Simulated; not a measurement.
# WCl, r2SCAN0: a self-consistent calculation at fixed positions

Program: an electronic-structure code (development build), plane waves with its own PAW datasets. The cell is a known structure type with other elements put in, at an estimated volume. It was generated, and needn't be a real material.

## Input

Lengths are in Å, energies in eV and positions fractional. Keys for the starting density, mixing and convergence are left out.

```yaml
crystal:
  lattice:
    - [0.0, 3.005739, 3.005739]
    - [3.005739, 0.0, 3.005739]
    - [3.005739, 3.005739, 0.0]
  atoms:
    - { symbol: W, position: [0.0, 0.0, 0.0], spin: 1.0 }
    - { symbol: Cl, position: [0.5, 0.5, 0.5] }
kpoints:
  mp_grid: { grid: [3, 3, 3], shift: [0, 0, 0] }
magnetization:
  spin_polarized: true
scf:
  occupations: { method: cold, width: 0.1896 }
hamiltonian:
  pseudopotentials: { kind: paw }
  xc: r2scan0
basis:
  ecutwfc: 500
```

## Result

The hybrid ran on the mesh above. Its free energy and density were then corrected to a 5×5×5 mesh, by adding the change that an r2SCAN run showed between the two meshes.

- Free energy: -11472.3683 eV per cell, -5736.1842 eV per atom (its zero depends on the PAW datasets)
- Valence electrons: 21
- Spin: collinear
- Total spin moment of the cell: about 5.0 μB

Electrons near each atom are the smooth valence density's integral over a sphere (radii in Å: W 1.40, Cl 1.28). The spheres may overlap, only waves up to 11 Å⁻¹ are summed, and the values aren't ionic charges. The spin moments are the program's own, from other spheres that don't overlap.

| Atom | Electrons | Spin moment, μB |
|---|---|---|
| W 1 | 12.07 | 3.72 |
| Cl 2 | 6.16 | 0.12 |

Long-wave Fourier components of the smooth valence density, as its integral over the cell times exp(-iG·r), in electrons:

| h k l | d, Å | Re | Im |
|---|---|---|---|
| 0 0 1 | 3.471 | 4.41 | 0.00 |
| 0 1 0 | 3.471 | 4.41 | 0.00 |
| 1 0 0 | 3.471 | 4.41 | 0.00 |
| 1 1 1 | 3.471 | 4.41 | 0.00 |
| 0 1 1 | 3.006 | 11.0 | 0.00 |
| 1 0 1 | 3.006 | 11.0 | 0.00 |
| 1 1 0 | 3.006 | 11.0 | 0.00 |
| 0 1 -1 | 2.125 | 6.24 | 0.00 |
| 1 0 -1 | 2.125 | 6.27 | 0.00 |
| 1 1 2 | 2.125 | 6.24 | 0.00 |
| 1 -1 0 | 2.125 | 6.24 | 0.00 |
| 1 2 1 | 2.125 | 6.27 | 0.00 |
| 2 1 1 | 2.125 | 6.24 | 0.00 |
| 0 1 2 | 1.812 | 2.42 | 0.00 |

This state isn't known to be the ground state.
